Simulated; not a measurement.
# Bi2O4Br2Sr2, r2SCAN: a self-consistent calculation at fixed positions

Program: an electronic-structure code (development build), plane waves with its own PAW datasets. The cell is a slab in vacuum. It was generated, and needn't be a real material.

## Input

Lengths are in Å, energies in eV and positions fractional. Keys for the starting density, mixing and convergence are left out.

```yaml
crystal:
  lattice:
    - [5.72298, 0.0, 0.0]
    - [2.857078, 6.366915, 0.0]
    - [0.0, 0.0, 21.20288701]
  atoms:
    - { symbol: Bi, position: [0.077572, 0.79705, 0.47875548] }
    - { symbol: Bi, position: [0.929928, 0.174026, 0.59098563] }
    - { symbol: O, position: [0.196215, 0.012514, 0.53988073] }
    - { symbol: O, position: [0.74453, 0.009203, 0.4008888] }
    - { symbol: O, position: [0.725416, 0.033527, 0.54055523] }
    - { symbol: O, position: [0.241058, 0.005146, 0.40436747] }
    - { symbol: Br, position: [0.695266, 0.57477, 0.46944594] }
    - { symbol: Br, position: [0.253574, 0.488753, 0.5991112] }
    - { symbol: Sr, position: [0.389113, 0.233821, 0.48886142] }
    - { symbol: Sr, position: [0.586709, 0.834978, 0.5898085] }
kpoints:
  mp_grid: { grid: [4, 3, 1], shift: [0.5, 0.5, 0.0] }
magnetization:
  spin_polarized: false
scf:
  occupations: { method: gaussian, width: 0.0971 }
  lower_state_search: "off"
hamiltonian:
  pseudopotentials: { kind: paw }
  xc: r2scan
efield:
  axis: 3
  dipole_correction: true
basis:
  ecutwfc: 500
```

## Result

- Free energy: -39790.3052 eV per cell, -3979.0305 eV per atom (its zero depends on the PAW datasets)
- Energy extrapolated to zero smearing: -39790.2854 eV per cell
- Valence electrons: 88
- k-points at the start of the run: 6
- Spin: not polarised

Electrons near each atom are the smooth valence density's integral over a sphere (radii in Å: Bi 1.40, O 0.95, Br 1.40, Sr 1.40). The spheres may overlap, only waves up to 11 Å⁻¹ are summed, and the values aren't ionic charges.

| Atom | Electrons |
|---|---|
| Bi 1 | 12.56 |
| Bi 2 | 13.29 |
| O 3 | 5.91 |
| O 4 | 5.29 |
| O 5 | 5.83 |
| O 6 | 5.28 |
| Br 7 | 6.07 |
| Br 8 | 6.15 |
| Sr 9 | 8.17 |
| Sr 10 | 8.22 |

Long-wave Fourier components of the smooth valence density, as the integral over the cell of the density times exp(-iG·r), in electrons:

| h k l | d, Å | Re | Im |
|---|---|---|---|
| 0 0 1 | 21.203 | -78.6 | 9.17 |
| 0 0 2 | 10.601 | 54.6 | -14.3 |
| 0 0 3 | 7.068 | -25.6 | 13.7 |
| 0 1 0 | 6.367 | 26.3 | -0.38 |
| 0 1 1 | 6.098 | -18.8 | -2.05 |
| 0 1 -1 | 6.098 | -27.5 | 1.14 |
| 0 1 2 | 5.458 | 7.71 | 3.90 |
| 0 1 -2 | 5.458 | 22.6 | 1.16 |
| 0 0 4 | 5.301 | 1.67 | -8.74 |
| 1 0 0 | 5.221 | 8.31 | -1.32 |
| 1 1 0 | 5.219 | 7.07 | 2.92 |
| 1 0 1 | 5.070 | -8.90 | 3.75 |
| 1 0 -1 | 5.070 | -5.82 | -0.24 |
| 1 1 1 | 5.067 | -3.45 | -2.15 |

This state isn't known to be the ground state.
